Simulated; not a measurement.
# Os4Ga4Ge4, a composed functional: a self-consistent calculation at fixed positions

Program: an electronic-structure code (development build), plane waves with its own PAW datasets. The cell is a known structure type with other elements put in, at an estimated volume. It was generated, and needn't be a real material.

## Input

Lengths are in Å, energies in eV and positions fractional. Keys for the starting density, mixing and convergence are left out.

```yaml
crystal:
  lattice:
    - [3.951377, 0.0, 0.0]
    - [-1.975688, 3.421995, 0.0]
    - [0.0, 0.0, 16.193631]
  atoms:
    - { symbol: Os, position: [0.0, 0.0, 0.25] }
    - { symbol: Os, position: [0.0, 0.0, 0.75] }
    - { symbol: Ga, position: [0.3333, 0.6667, 0.1467] }
    - { symbol: Ga, position: [0.6666, 0.3333, 0.6467] }
    - { symbol: Ga, position: [0.3333, 0.6667, 0.3533] }
    - { symbol: Ga, position: [0.6667, 0.3334, 0.8533] }
    - { symbol: Ge, position: [0.3333, 0.6667, 0.6145] }
    - { symbol: Ge, position: [0.6666, 0.3333, 0.1145] }
    - { symbol: Ge, position: [0.3333, 0.6667, 0.8855] }
    - { symbol: Ge, position: [0.6667, 0.3334, 0.3855] }
    - { symbol: Os, position: [0.0, 0.0, 0.0] }
    - { symbol: Os, position: [0.0, 0.0, 0.5] }
kpoints:
  mp_grid: { grid: [5, 5, 2], shift: [0.0, 0.0, 0.0] }
magnetization:
  spin_polarized: false
scf:
  occupations: { method: fermi_dirac, width: 0.0616 }
  lower_state_search: "off"
hamiltonian:
  pseudopotentials: { kind: paw }
  xc: { exchange: { b88: 0.1, slater: 0.9 }, correlation: vwn5 }
basis:
  ecutwfc: 420
```

## Result

- Free energy: -76409.3902 eV per cell, -6367.4492 eV per atom (its zero depends on the PAW datasets)
- Energy extrapolated to zero smearing: -76409.2445 eV per cell
- Valence electrons: 172
- k-points at the start of the run: 18
- Spin: not polarised

Electrons near each atom are the smooth valence density's integral over a sphere (radii in Å: Os 1.40, Ga 1.40, Ge 1.40). The spheres may overlap, only waves up to 11 Å⁻¹ are summed, and the values aren't ionic charges.

| Atom | Electrons |
|---|---|
| Os 1 | 14.51 |
| Os 2 | 14.51 |
| Ga 3 | 12.31 |
| Ga 4 | 12.31 |
| Ga 5 | 12.31 |
| Ga 6 | 12.31 |
| Ge 7 | 13.08 |
| Ge 8 | 13.08 |
| Ge 9 | 13.08 |
| Ge 10 | 13.08 |
| Os 11 | 14.38 |
| Os 12 | 14.38 |

Long-wave Fourier components of the smooth valence density, as its integral over the cell times exp(-iG·r), in electrons:

| h k l | d, Å | Re | Im |
|---|---|---|---|
| 0 0 2 | 8.097 | -6.25 | 0.00 |
| 0 0 4 | 4.048 | -32.2 | 0.00 |
| 1 0 0 | 3.422 | 0.95 | -0.01 |
| 0 1 0 | 3.422 | 0.95 | 0.01 |
| 1 -1 0 | 3.422 | 0.94 | -0.01 |
| 1 0 1 | 3.348 | -3.12 | 0.00 |
| 1 0 -1 | 3.348 | 3.12 | 0.00 |
| 0 1 1 | 3.348 | 3.12 | 0.00 |
| 0 1 -1 | 3.348 | -3.12 | 0.00 |
| 1 -1 1 | 3.348 | 3.12 | 0.00 |
| 1 -1 -1 | 3.348 | -3.12 | 0.00 |
| 0 1 2 | 3.152 | 2.36 | -0.01 |
| 0 1 -2 | 3.152 | 2.37 | 0.01 |
| 1 0 2 | 3.152 | 2.36 | 0.01 |

This state isn't known to be the ground state.
